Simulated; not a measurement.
# Sr4Te4Al2, r2SCAN: a self-consistent calculation at fixed positions

Program: an electronic-structure code (development build), plane waves with its own PAW datasets. The cell is a known structure type with other elements put in, then strained and with its atoms displaced. It was generated, and needn't be a real material.

## Input

Lengths are in Å, energies in eV and positions fractional. Keys for the starting density, mixing and convergence are left out.

```yaml
crystal:
  lattice:
    - [-5.743687, -0.062579, 3.486238]
    - [5.803223, 0.007426, 3.58883]
    - [0.082139, 8.763412, 3.466434]
  atoms:
    - { symbol: Sr, position: [0.3131, 0.684142, 0.093944] }
    - { symbol: Sr, position: [0.7637, 0.416375, 0.902178] }
    - { symbol: Sr, position: [0.405405, 0.53901, 0.590226] }
    - { symbol: Sr, position: [0.165676, 0.967616, 0.385905] }
    - { symbol: Te, position: [0.710796, 0.049567, 0.25131] }
    - { symbol: Te, position: [0.315802, 0.001538, 0.749386] }
    - { symbol: Te, position: [0.807998, 0.963819, 0.735276] }
    - { symbol: Te, position: [0.757257, 0.559201, 0.254669] }
    - { symbol: Al, position: [0.992066, 0.000763, 0.975776] }
    - { symbol: Al, position: [0.730096, 0.250795, 0.506762] }
kpoints:
  mp_grid: { grid: [3, 3, 2], shift: [0.5, 0.5, 0.5] }
magnetization:
  spin_polarized: false
scf:
  occupations: { method: fermi_dirac }
  lower_state_search: "off"
hamiltonian:
  pseudopotentials: { kind: paw }
  xc: r2scan
basis:
  ecutwfc: 500
```

## Result

- Free energy: -43286.6922 eV per cell, -4328.6692 eV per atom (its zero depends on the PAW datasets)
- Energy extrapolated to zero smearing: -43286.5802 eV per cell
- Valence electrons: 110
- k-points at the start of the run: 9
- Spin: not polarised

Electrons near each atom are the smooth valence density's integral over a sphere (radii in Å: Sr 1.40, Te 1.40, Al 1.40). The spheres may overlap, only waves up to 11 Å⁻¹ are summed, and the values aren't ionic charges.

| Atom | Electrons |
|---|---|
| Sr 1 | 7.95 |
| Sr 2 | 7.94 |
| Sr 3 | 7.95 |
| Sr 4 | 7.95 |
| Te 5 | 14.15 |
| Te 6 | 14.20 |
| Te 7 | 14.17 |
| Te 8 | 14.17 |
| Al 9 | 1.84 |
| Al 10 | 1.86 |

Long-wave Fourier components of the smooth valence density, as its integral over the cell times exp(-iG·r), in electrons:

| h k l | d, Å | Re | Im |
|---|---|---|---|
| 0 0 1 | 8.790 | -1.58 | -0.46 |
| 1 -1 0 | 5.772 | -2.68 | -4.98 |
| 0 1 0 | 5.758 | 19.5 | 8.31 |
| 0 1 1 | 5.732 | -2.26 | 17.3 |
| 1 0 0 | 5.700 | -6.29 | 18.8 |
| 1 0 1 | 5.632 | 18.4 | 3.82 |
| 1 -1 -1 | 4.852 | -9.07 | -6.62 |
| 1 -1 1 | 4.798 | -11.2 | 6.14 |
| 0 0 2 | 4.395 | -37.8 | -0.47 |
| 0 1 -1 | 4.234 | -8.81 | -13.7 |
| 1 0 -1 | 4.229 | -13.5 | 5.81 |
| 0 1 2 | 4.203 | -18.6 | 3.86 |
| 1 0 2 | 4.146 | -6.09 | -14.4 |
| 1 1 1 | 3.537 | -1.30 | -3.78 |

This state isn't known to be the ground state.
